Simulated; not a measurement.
# ZnAgF3, r2SCAN: a self-consistent calculation at fixed positions

Program: an electronic-structure code (development build), plane waves with its own PAW datasets. The cell is strained, with displaced atoms. It was generated, and needn't be a real material.

## Input

Lengths are in Å, energies in eV and positions fractional. Keys for the starting density, mixing and convergence are left out.

```yaml
crystal:
  lattice:
    - [3.799993, -0.027322, -0.025366]
    - [-0.027322, 3.85635, 0.097714]
    - [-0.025366, 0.097714, 3.905716]
  atoms:
    - { symbol: Zn, position: [0.531016, 0.501824, 0.570942] }
    - { symbol: Ag, position: [0.029696, 0.037181, 0.962593] }
    - { symbol: F, position: [0.440218, 0.475746, 0.01041] }
    - { symbol: F, position: [0.952926, 0.495608, 0.546384] }
    - { symbol: F, position: [0.503188, 0.956509, 0.519961] }
kpoints:
  mp_grid: { grid: [5, 5, 5], shift: [0.5, 0.0, 0.0] }
magnetization:
  spin_polarized: false
scf:
  occupations: { method: methfessel_paxton, width: 0.0457 }
  lower_state_search: "off"
hamiltonian:
  pseudopotentials: { kind: paw }
  xc: r2scan
basis:
  ecutwfc: 500
```

## Result

- Free energy: -13358.0501 eV per cell, -2671.6100 eV per atom (its zero depends on the PAW datasets)
- Energy extrapolated to zero smearing: -13358.0501 eV per cell
- Valence electrons: 52
- k-points at the start of the run: 63
- Spin: not polarised

Electrons near each atom are the smooth valence density's integral over a sphere (radii in Å: Zn 1.40, Ag 1.40, F 0.96). The spheres may overlap, only waves up to 11 Å⁻¹ are summed, and the values aren't ionic charges.

| Atom | Electrons |
|---|---|
| Zn 1 | 13.64 |
| Ag 2 | 17.83 |
| F 3 | 6.82 |
| F 4 | 6.92 |
| F 5 | 6.82 |

Long-wave Fourier components of the smooth valence density, as its integral over the cell times exp(-iG·r), in electrons:

| h k l | d, Å | Re | Im |
|---|---|---|---|
| 0 0 1 | 3.902 | -0.02 | 9.61 |
| 0 1 0 | 3.852 | -1.37 | -2.73 |
| 1 0 0 | 3.800 | -0.78 | -1.23 |
| 0 1 1 | 2.813 | 14.0 | -6.21 |
| 1 0 -1 | 2.739 | 14.7 | -7.46 |
| 1 -1 0 | 2.724 | 14.7 | 0.37 |
| 1 0 1 | 2.705 | 13.1 | -6.56 |
| 1 1 0 | 2.687 | 13.0 | -6.74 |
| 0 1 -1 | 2.675 | 12.7 | -3.44 |
| 1 -1 -1 | 2.282 | 15.7 | -0.77 |
| 1 1 1 | 2.240 | 17.0 | 5.24 |
| 1 -1 1 | 2.188 | 16.3 | 5.59 |
| 1 1 -1 | 2.186 | 12.1 | -0.86 |
| 0 0 2 | 1.951 | 22.3 | -4.88 |

This state isn't known to be the ground state.
